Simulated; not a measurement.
# Hg, a composed functional: a self-consistent calculation at fixed positions

Program: an electronic-structure code (development build), plane waves with its own PAW datasets. The cell is a known structure type with other elements put in, at an estimated volume. It was generated, and needn't be a real material.

## Input

Lengths are in Å, energies in eV and positions fractional. Keys for the starting density, mixing and convergence are left out.

```yaml
crystal:
  lattice:
    - [0.0, 2.40629, 2.40629]
    - [2.40629, 0.0, 2.40629]
    - [2.40629, 2.40629, 0.0]
  atoms:
    - { symbol: Hg, position: [0.0, 0.0, 0.0] }
kpoints:
  mp_grid: { grid: [6, 6, 6], shift: [0.0, 0.0, 0.0] }
magnetization:
  spin_polarized: false
scf:
  occupations: { method: fermi_dirac }
  lower_state_search: "off"
hamiltonian:
  pseudopotentials: { kind: paw }
  xc: { exchange: r2scan, correlation: pbe }
basis:
  ecutwfc: 500
```

## Result

- Free energy: -13825.9285 eV per cell, -13825.9285 eV per atom (its zero depends on the PAW datasets)
- Energy extrapolated to zero smearing: -13825.9242 eV per cell
- Valence electrons: 20
- k-points at the start of the run: 16
- Spin: not polarised

Electrons near each atom are the smooth valence density's integral over a sphere (radii in Å: Hg 1.40). The spheres may overlap, only waves up to 11 Å⁻¹ are summed, and the values aren't ionic charges.

| Atom | Electrons |
|---|---|
| Hg 1 | 18.49 |

Long-wave Fourier components of the smooth valence density, as its integral over the cell times exp(-iG·r), in electrons:

| h k l | d, Å | Re | Im |
|---|---|---|---|
| 0 0 1 | 2.779 | 11.7 | 0.00 |
| 0 1 0 | 2.779 | 11.7 | 0.00 |
| 1 0 0 | 2.779 | 11.7 | 0.00 |
| 1 1 1 | 2.779 | 11.7 | 0.00 |
| 0 1 1 | 2.406 | 10.1 | 0.00 |
| 1 0 1 | 2.406 | 10.1 | 0.00 |
| 1 1 0 | 2.406 | 10.1 | 0.00 |
| 1 2 1 | 1.702 | 5.82 | 0.00 |
| 2 1 1 | 1.702 | 5.82 | 0.00 |
| 0 1 -1 | 1.702 | 5.82 | 0.00 |
| 1 0 -1 | 1.702 | 5.82 | 0.00 |
| 1 1 2 | 1.702 | 5.82 | 0.00 |
| 1 -1 0 | 1.702 | 5.82 | 0.00 |
| 0 1 2 | 1.451 | 3.94 | 0.00 |

This state isn't known to be the ground state.
